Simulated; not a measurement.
# S6Ba2Ag2Er2, PBEsol: a self-consistent calculation at fixed positions

Program: an electronic-structure code (development build), plane waves with its own PAW datasets. The cell is a slab in vacuum. It was generated, and needn't be a real material.

## Input

Lengths are in Å, energies in eV and positions fractional. Keys for the starting density, mixing and convergence are left out.

```yaml
crystal:
  lattice:
    - [8.564932, 0.0, 0.0]
    - [-1.590307, 8.858752, 0.0]
    - [0.0, 0.0, 14.996854]
  atoms:
    - { symbol: S, position: [0.479765, 0.898529, 0.246303] }
    - { symbol: S, position: [0.28079, 0.337578, 0.051621] }
    - { symbol: S, position: [0.6878, 0.588305, 0.167288] }
    - { symbol: S, position: [0.022137, 0.968043, 0.102439] }
    - { symbol: S, position: [0.115628, 0.588997, 0.18887] }
    - { symbol: S, position: [0.86018, 0.344279, 0.044666] }
    - { symbol: Ba, position: [0.561581, 0.195326, 0.148808] }
    - { symbol: Ba, position: [0.403891, 0.716215, 0.069187] }
    - { symbol: Ag, position: [0.189604, 0.93084, 0.22684] }
    - { symbol: Ag, position: [0.752073, 0.886359, 0.218767] }
    - { symbol: Er, position: [0.07823, 0.236177, 0.148962] }
    - { symbol: Er, position: [0.947759, 0.654141, 0.05015] }
kpoints:
  mp_grid: { grid: [2, 2, 1], shift: [0.0, 0.5, 0.0] }
magnetization:
  spin_polarized: false
scf:
  occupations: { method: fermi_dirac }
  lower_state_search: "off"
hamiltonian:
  pseudopotentials: { kind: paw }
  xc: pbesol
basis:
  ecutwfc: 420
```

## Result

- Free energy: -56032.5447 eV per cell, -4669.3787 eV per atom (its zero depends on the PAW datasets)
- Energy extrapolated to zero smearing: -56031.9057 eV per cell
- Valence electrons: 138
- k-points at the start of the run: 2
- Spin: not polarised

Electrons near each atom are the smooth valence density's integral over a sphere (radii in Å: S 1.32, Ba 1.40, Ag 1.40, Er 1.40). The spheres may overlap, only waves up to 11 Å⁻¹ are summed, and the values aren't ionic charges.

| Atom | Electrons |
|---|---|
| S 1 | 5.28 |
| S 2 | 5.32 |
| S 3 | 5.12 |
| S 4 | 5.33 |
| S 5 | 5.16 |
| S 6 | 5.21 |
| Ba 7 | 7.34 |
| Ba 8 | 7.33 |
| Ag 9 | 17.97 |
| Ag 10 | 17.94 |
| Er 11 | 20.18 |
| Er 12 | 19.96 |

Long-wave Fourier components of the smooth valence density, as the integral over the cell of the density times exp(-iG·r), in electrons:

| h k l | d, Å | Re | Im |
|---|---|---|---|
| 0 0 1 | 14.997 | 74.7 | -95.8 |
| 0 1 0 | 8.859 | 15.2 | 16.8 |
| 1 0 0 | 8.430 | 34.1 | -4.59 |
| 0 1 1 | 7.627 | 1.44 | -21.6 |
| 0 1 -1 | 7.627 | -21.9 | 29.7 |
| 0 0 2 | 7.498 | -21.7 | -77.0 |
| 1 0 1 | 7.349 | 21.6 | -19.6 |
| 1 0 -1 | 7.349 | 31.0 | 17.2 |
| 1 -1 0 | 6.729 | 7.22 | -4.38 |
| 1 -1 1 | 6.140 | 3.54 | -14.8 |
| 1 -1 -1 | 6.140 | -0.01 | 3.88 |
| 0 1 2 | 5.723 | -42.1 | -6.25 |
| 0 1 -2 | 5.723 | -36.0 | -4.79 |
| 1 1 0 | 5.630 | -19.0 | -7.37 |

This state isn't known to be the ground state. Spin polarisation was switched off, and a magnetic state may lie much lower.
